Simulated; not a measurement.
# F6Na2Bi2, a composed functional: a self-consistent calculation at fixed positions

Program: an electronic-structure code (development build), plane waves with its own PAW datasets. The cell is a known structure type with other elements put in, at an estimated volume. It was generated, and needn't be a real material.

## Input

Lengths are in Å, energies in eV and positions fractional. Keys for the starting density, mixing and convergence are left out.

```yaml
crystal:
  lattice:
    - [2.899431, 5.02196, 0.0]
    - [-2.899431, 5.02196, 0.0]
    - [-2.899431, 1.673983, 5.56941]
  atoms:
    - { symbol: F, position: [0.436, 0.758, 0.288] }
    - { symbol: F, position: [0.806, 0.148, 0.288] }
    - { symbol: F, position: [0.046, 0.518, 0.288] }
    - { symbol: F, position: [0.564, 0.242, 0.712] }
    - { symbol: F, position: [0.194, 0.852, 0.712] }
    - { symbol: F, position: [0.954, 0.482, 0.712] }
    - { symbol: Na, position: [0.36, 0.28, 0.08] }
    - { symbol: Na, position: [0.64, 0.72, 0.92] }
    - { symbol: Bi, position: [0.16, 0.68, 0.48] }
    - { symbol: Bi, position: [0.84, 0.32, 0.52] }
kpoints:
  mp_grid: { grid: [4, 4, 3], shift: [0.0, 0.0, 0.0] }
magnetization:
  spin_polarized: false
scf:
  occupations: { method: fermi_dirac }
  lower_state_search: "off"
hamiltonian:
  pseudopotentials: { kind: paw }
  xc: { exchange: { pbe: 0.12, b88: 0.88 }, correlation: pbe }
basis:
  ecutwfc: 420
```

## Result

- Free energy: -32704.4265 eV per cell, -3270.4427 eV per atom (its zero depends on the PAW datasets)
- Energy extrapolated to zero smearing: -32704.3798 eV per cell
- Valence electrons: 90
- k-points at the start of the run: 26
- Spin: not polarised

Electrons near each atom are the smooth valence density's integral over a sphere (radii in Å: F 0.96, Na 1.40, Bi 1.40). The spheres may overlap, only waves up to 11 Å⁻¹ are summed, and the values aren't ionic charges.

| Atom | Electrons |
|---|---|
| F 1 | 6.77 |
| F 2 | 6.77 |
| F 3 | 6.77 |
| F 4 | 6.77 |
| F 5 | 6.77 |
| F 6 | 6.77 |
| Na 7 | 8.22 |
| Na 8 | 8.22 |
| Bi 9 | 13.05 |
| Bi 10 | 13.05 |

Long-wave Fourier components of the smooth valence density, as its integral over the cell times exp(-iG·r), in electrons:

| h k l | d, Å | Re | Im |
|---|---|---|---|
| 0 0 1 | 5.569 | -19.0 | 0.00 |
| 1 0 0 | 4.809 | 7.10 | 0.00 |
| 1 1 0 | 4.809 | 7.10 | 0.00 |
| 0 1 1 | 4.809 | 7.10 | 0.00 |
| 0 1 0 | 4.304 | -16.0 | 0.00 |
| 1 0 -1 | 4.304 | -16.0 | 0.00 |
| 1 1 1 | 4.304 | -16.0 | 0.00 |
| 1 0 1 | 3.211 | -21.5 | 0.00 |
| 1 1 -1 | 3.211 | -21.5 | 0.00 |
| 0 1 2 | 3.211 | -21.5 | 0.00 |
| 1 2 1 | 2.899 | 13.4 | 0.00 |
| 1 -1 -1 | 2.899 | 13.4 | 0.00 |
| 2 1 0 | 2.899 | 13.4 | 0.00 |
| 0 0 2 | 2.785 | -7.17 | 0.00 |

This state isn't known to be the ground state.
